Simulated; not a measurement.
# Rh6SnRb2, r2SCAN: a self-consistent calculation at fixed positions

Program: an electronic-structure code (development build), plane waves with its own PAW datasets. The cell is a known structure type with other elements put in, at an estimated volume. It was generated, and needn't be a real material.

## Input

Lengths are in Å, energies in eV and positions fractional. Keys for the starting density, mixing and convergence are left out.

```yaml
crystal:
  lattice:
    - [0.0, 4.50888477, 4.50888477]
    - [4.50888477, 0.0, 4.50888477]
    - [4.50888477, 4.50888477, 0.0]
  atoms:
    - { symbol: Rh, position: [0.74535, 0.25465, 0.25465] }
    - { symbol: Rh, position: [0.25465, 0.74535, 0.25465] }
    - { symbol: Rh, position: [0.25465, 0.74535, 0.74535] }
    - { symbol: Rh, position: [0.74535, 0.25465, 0.74535] }
    - { symbol: Rh, position: [0.25465, 0.25465, 0.74535] }
    - { symbol: Rh, position: [0.74535, 0.74535, 0.25465] }
    - { symbol: Sn, position: [0.5, 0.5, 0.5] }
    - { symbol: Rb, position: [0.25, 0.25, 0.25] }
    - { symbol: Rb, position: [0.75, 0.75, 0.75] }
kpoints:
  mp_grid: { grid: [4, 4, 4], shift: [0.0, 0.0, 0.0] }
magnetization:
  spin_polarized: false
scf:
  occupations: { method: fermi_dirac }
  lower_state_search: "off"
hamiltonian:
  pseudopotentials: { kind: paw }
  xc: r2scan
basis:
  ecutwfc: 500
```

## Result

- Free energy: -51072.0621 eV per cell, -5674.6736 eV per atom (its zero depends on the PAW datasets)
- Energy extrapolated to zero smearing: -51071.8410 eV per cell
- Valence electrons: 134
- k-points at the start of the run: 8
- Spin: not polarised

Electrons near each atom are the smooth valence density's integral over a sphere (radii in Å: Rh 1.40, Sn 1.40, Rb 1.40). The spheres may overlap, only waves up to 11 Å⁻¹ are summed, and the values aren't ionic charges.

| Atom | Electrons |
|---|---|
| Rh 1 | 16.26 |
| Rh 2 | 16.26 |
| Rh 3 | 16.26 |
| Rh 4 | 16.26 |
| Rh 5 | 16.26 |
| Rh 6 | 16.26 |
| Sn 7 | 14.32 |
| Rb 8 | 7.61 |
| Rb 9 | 7.61 |

Long-wave Fourier components of the smooth valence density, as its integral over the cell times exp(-iG·r), in electrons:

| h k l | d, Å | Re | Im |
|---|---|---|---|
| 0 0 1 | 5.206 | -14.0 | 0.00 |
| 0 1 0 | 5.206 | -14.0 | 0.00 |
| 1 0 0 | 5.206 | -14.0 | 0.00 |
| 1 1 1 | 5.206 | -14.0 | 0.00 |
| 0 1 1 | 4.509 | 25.9 | 0.00 |
| 1 0 1 | 4.509 | 25.9 | 0.00 |
| 1 1 0 | 4.509 | 25.9 | 0.00 |
| 0 1 -1 | 3.188 | -4.87 | 0.00 |
| 1 0 -1 | 3.188 | -4.87 | 0.00 |
| 1 1 2 | 3.188 | -4.87 | 0.00 |
| 1 2 1 | 3.188 | -4.87 | 0.00 |
| 1 -1 0 | 3.188 | -4.87 | 0.00 |
| 2 1 1 | 3.188 | -4.87 | 0.00 |
| 0 1 2 | 2.719 | -6.77 | 0.00 |

This state isn't known to be the ground state.
